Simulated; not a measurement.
# Zn4Hf2Se6, r2SCAN: a self-consistent calculation at fixed positions

Program: an electronic-structure code (development build), plane waves with its own PAW datasets. The cell is a known structure type with other elements put in, then strained and with its atoms displaced. It was generated, and needn't be a real material.

## Input

Lengths are in Å, energies in eV and positions fractional. Keys for the starting density, mixing and convergence are left out.

```yaml
crystal:
  lattice:
    - [7.678327, -0.005799, -0.036419]
    - [-0.00276, 3.650393, -0.0087]
    - [-1.341343, -0.022633, 9.980051]
  atoms:
    - { symbol: Zn, position: [0.066526, 0.231815, 0.648876] }
    - { symbol: Zn, position: [0.932378, 0.758765, 0.342934] }
    - { symbol: Zn, position: [0.746305, 0.225851, 0.996584] }
    - { symbol: Zn, position: [0.239564, 0.768663, 0.993258] }
    - { symbol: Hf, position: [0.424539, 0.238048, 0.343302] }
    - { symbol: Hf, position: [0.588842, 0.709517, 0.656444] }
    - { symbol: Se, position: [0.142711, 0.239954, 0.199675] }
    - { symbol: Se, position: [0.874672, 0.767877, 0.819907] }
    - { symbol: Se, position: [0.484521, 0.274297, 0.79156] }
    - { symbol: Se, position: [0.52879, 0.717392, 0.205255] }
    - { symbol: Se, position: [0.701123, 0.237426, 0.525754] }
    - { symbol: Se, position: [0.326792, 0.754996, 0.485396] }
kpoints:
  mp_grid: { grid: [3, 5, 2], shift: [0.0, 0.0, 0.5] }
magnetization:
  spin_polarized: false
scf:
  occupations: { method: fermi_dirac }
  lower_state_search: "off"
hamiltonian:
  pseudopotentials: { kind: paw }
  xc: r2scan
basis:
  ecutwfc: 500
```

## Result

- Free energy: -77641.3601 eV per cell, -6470.1133 eV per atom (its zero depends on the PAW datasets)
- Energy extrapolated to zero smearing: -77641.2583 eV per cell
- Valence electrons: 196
- k-points at the start of the run: 15
- Spin: not polarised

Electrons near each atom are the smooth valence density's integral over a sphere (radii in Å: Zn 1.40, Hf 1.40, Se 1.40). The spheres may overlap, only waves up to 11 Å⁻¹ are summed, and the values aren't ionic charges.

| Atom | Electrons |
|---|---|
| Zn 1 | 10.79 |
| Zn 2 | 10.78 |
| Zn 3 | 10.80 |
| Zn 4 | 10.77 |
| Hf 5 | 24.40 |
| Hf 6 | 24.48 |
| Se 7 | 15.06 |
| Se 8 | 15.03 |
| Se 9 | 15.32 |
| Se 10 | 15.23 |
| Se 11 | 15.43 |
| Se 12 | 15.45 |

Long-wave Fourier components of the smooth valence density, as its integral over the cell times exp(-iG·r), in electrons:

| h k l | d, Å | Re | Im |
|---|---|---|---|
| 0 0 1 | 9.973 | -28.6 | 0.83 |
| 1 0 0 | 7.605 | -42.1 | 2.98 |
| 1 0 -1 | 6.495 | 53.7 | -1.35 |
| 1 0 1 | 5.681 | -9.03 | 0.46 |
| 0 0 2 | 4.987 | -20.5 | 1.05 |
| 1 0 -2 | 4.462 | 1.66 | -0.82 |
| 1 0 2 | 3.929 | 14.3 | 2.58 |
| 2 0 0 | 3.803 | 17.9 | -1.95 |
| 2 0 -1 | 3.728 | -26.7 | -1.71 |
| 0 1 0 | 3.650 | -0.33 | -0.59 |
| 0 1 -1 | 3.433 | 14.4 | 5.54 |
| 0 1 1 | 3.423 | -10.9 | -1.43 |
| 2 0 1 | 3.400 | -1.89 | -3.31 |
| 0 0 3 | 3.325 | 11.9 | 8.78 |

This state isn't known to be the ground state.
